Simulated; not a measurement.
# Al2Sb2Sr, a composed functional: a self-consistent calculation at fixed positions

Program: an electronic-structure code (development build), plane waves with its own PAW datasets. The cell is a known structure type with other elements put in, then strained and with its atoms displaced. It was generated, and needn't be a real material.

## Input

Lengths are in Å, energies in eV and positions fractional. Keys for the starting density, mixing and convergence are left out.

```yaml
crystal:
  lattice:
    - [4.731144, 0.061686, -0.111968]
    - [-2.31215, 3.996292, 0.058146]
    - [-0.186533, 0.004159, 7.722207]
  atoms:
    - { symbol: Al, position: [0.340667, 0.68528, 0.609938] }
    - { symbol: Al, position: [0.67463, 0.351491, 0.38341] }
    - { symbol: Sb, position: [0.328358, 0.65261, 0.267127] }
    - { symbol: Sb, position: [0.691771, 0.350209, 0.739096] }
    - { symbol: Sr, position: [0.99066, 0.988181, 0.998368] }
kpoints:
  mp_grid: { grid: [3, 3, 1], shift: [0, 0, 0] }
magnetization:
  spin_polarized: false
scf:
  occupations: { method: fermi_dirac }
hamiltonian:
  pseudopotentials: { kind: paw }
  xc:
    exchange: pbe
    correlation: pbe
    exx: [{ coeff: 0.206, omega: 0.693 }, { coeff: 0.048 }]
basis:
  ecutwfc: 420
```

## Result

The hybrid ran on the mesh above. Its free energy and density were then corrected to a 5×5×3 mesh, by adding the change that a PBE run showed between the two meshes.

- Free energy: -17598.4390 eV per cell, -3519.6878 eV per atom (its zero depends on the PAW datasets)
- Valence electrons: 46
- k-points at the start of the run: 5
- Spin: not polarised

Electrons near each atom are the smooth valence density's integral over a sphere (radii in Å: Al 1.40, Sb 1.40, Sr 1.40). The spheres may overlap, only waves up to 11 Å⁻¹ are summed, and the values aren't ionic charges.

| Atom | Electrons |
|---|---|
| Al 1 | 1.92 |
| Al 2 | 1.92 |
| Sb 3 | 13.23 |
| Sb 4 | 13.20 |
| Sr 5 | 8.01 |

Long-wave Fourier components of the smooth valence density, as its integral over the cell times exp(-iG·r), in electrons:

| h k l | d, Å | Re | Im |
|---|---|---|---|
| 0 0 1 | 7.716 | 2.58 | 0.06 |
| 1 0 0 | 4.123 | -4.17 | 1.02 |
| 1 -1 0 | 4.030 | -5.93 | 0.42 |
| 0 1 0 | 4.026 | -7.74 | 0.69 |
| 0 0 2 | 3.858 | -14.8 | 0.96 |
| 1 0 -1 | 3.700 | 24.9 | -0.55 |
| 1 -1 -1 | 3.635 | -9.56 | 0.52 |
| 1 0 1 | 3.577 | -10.5 | 1.81 |
| 0 1 1 | 3.572 | 22.5 | 0.01 |
| 0 1 -1 | 3.566 | -8.33 | -0.02 |
| 1 -1 1 | 3.512 | 23.2 | -1.40 |
| 1 0 -2 | 2.876 | 9.26 | 0.01 |
| 1 -1 -2 | 2.847 | 14.6 | -0.35 |
| 0 1 2 | 2.788 | 11.8 | -0.01 |

This state isn't known to be the ground state.
